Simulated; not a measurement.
# Fe4Si2O8, r2SCAN: a self-consistent calculation at fixed positions

Program: an electronic-structure code (development build), plane waves with its own PAW datasets. The cell is strained, with displaced atoms. It was generated, and needn't be a real material.

## Input

Lengths are in Å, energies in eV and positions fractional. Keys for the starting density, mixing and convergence are left out.

```yaml
crystal:
  lattice:
    - [0.025155, 4.163329, 4.090083]
    - [4.201414, -0.09287, 4.208109]
    - [4.11003, 4.18997, -0.001486]
  atoms:
    - { symbol: Fe, position: [0.650557, 0.566312, 0.667026] }
    - { symbol: Fe, position: [0.162541, 0.608994, 0.607318] }
    - { symbol: Fe, position: [0.629435, 0.64739, 0.140855] }
    - { symbol: Fe, position: [0.647198, 0.137338, 0.653567] }
    - { symbol: Si, position: [0.988319, 0.01105, 0.994318] }
    - { symbol: Si, position: [0.23278, 0.267133, 0.280818] }
    - { symbol: O, position: [0.373024, 0.366628, 0.368632] }
    - { symbol: O, position: [0.351843, 0.859018, 0.866968] }
    - { symbol: O, position: [0.351106, 0.352475, 0.868131] }
    - { symbol: O, position: [0.865148, 0.346175, 0.91466] }
    - { symbol: O, position: [0.896145, 0.353032, 0.367713] }
    - { symbol: O, position: [0.878794, 0.867615, 0.90933] }
    - { symbol: O, position: [0.335695, 0.918813, 0.411968] }
    - { symbol: O, position: [0.899654, 0.870055, 0.336137] }
kpoints:
  mp_grid: { grid: [4, 4, 4], shift: [0.0, 0.0, 0.5] }
magnetization:
  spin_polarized: false
scf:
  occupations: { method: fermi_dirac }
  lower_state_search: "off"
hamiltonian:
  pseudopotentials: { kind: paw }
  xc: r2scan
basis:
  ecutwfc: 500
```

## Result

- Free energy: -23767.1179 eV per cell, -1697.6513 eV per atom (its zero depends on the PAW datasets)
- Energy extrapolated to zero smearing: -23767.0896 eV per cell
- Valence electrons: 120
- k-points at the start of the run: 32
- Spin: not polarised

Electrons near each atom are the smooth valence density's integral over a sphere (radii in Å: Fe 1.40, Si 1.40, O 0.95). The spheres may overlap, only waves up to 11 Å⁻¹ are summed, and the values aren't ionic charges.

| Atom | Electrons |
|---|---|
| Fe 1 | 15.61 |
| Fe 2 | 15.71 |
| Fe 3 | 15.50 |
| Fe 4 | 15.90 |
| Si 5 | 6.52 |
| Si 6 | 6.08 |
| O 7 | 5.88 |
| O 8 | 5.73 |
| O 9 | 5.76 |
| O 10 | 5.83 |
| O 11 | 5.89 |
| O 12 | 5.87 |
| O 13 | 5.75 |
| O 14 | 5.79 |

Long-wave Fourier components of the smooth valence density, as the integral over the cell of the density times exp(-iG·r), in electrons:

| h k l | d, Å | Re | Im |
|---|---|---|---|
| 0 1 0 | 4.933 | -18.2 | 10.3 |
| 1 1 1 | 4.791 | -19.2 | -8.10 |
| 0 0 1 | 4.790 | -13.2 | 17.2 |
| 1 0 0 | 4.750 | -13.0 | 15.3 |
| 1 0 1 | 4.221 | -2.31 | 1.87 |
| 1 1 0 | 4.147 | 6.27 | 0.08 |
| 0 1 1 | 4.142 | 8.83 | 0.67 |
| 0 1 -1 | 3.001 | -0.12 | 6.75 |
| 1 -1 0 | 2.979 | 1.35 | -1.74 |
| 1 2 1 | 2.972 | 2.32 | 4.55 |
| 1 1 2 | 2.934 | 1.00 | -1.32 |
| 2 1 1 | 2.918 | 0.12 | -2.75 |
| 1 0 -1 | 2.891 | 1.92 | 10.7 |
| 1 -1 1 | 2.575 | 18.7 | -15.1 |

This state isn't known to be the ground state. Spin polarisation was switched off, and a magnetic state may lie much lower.
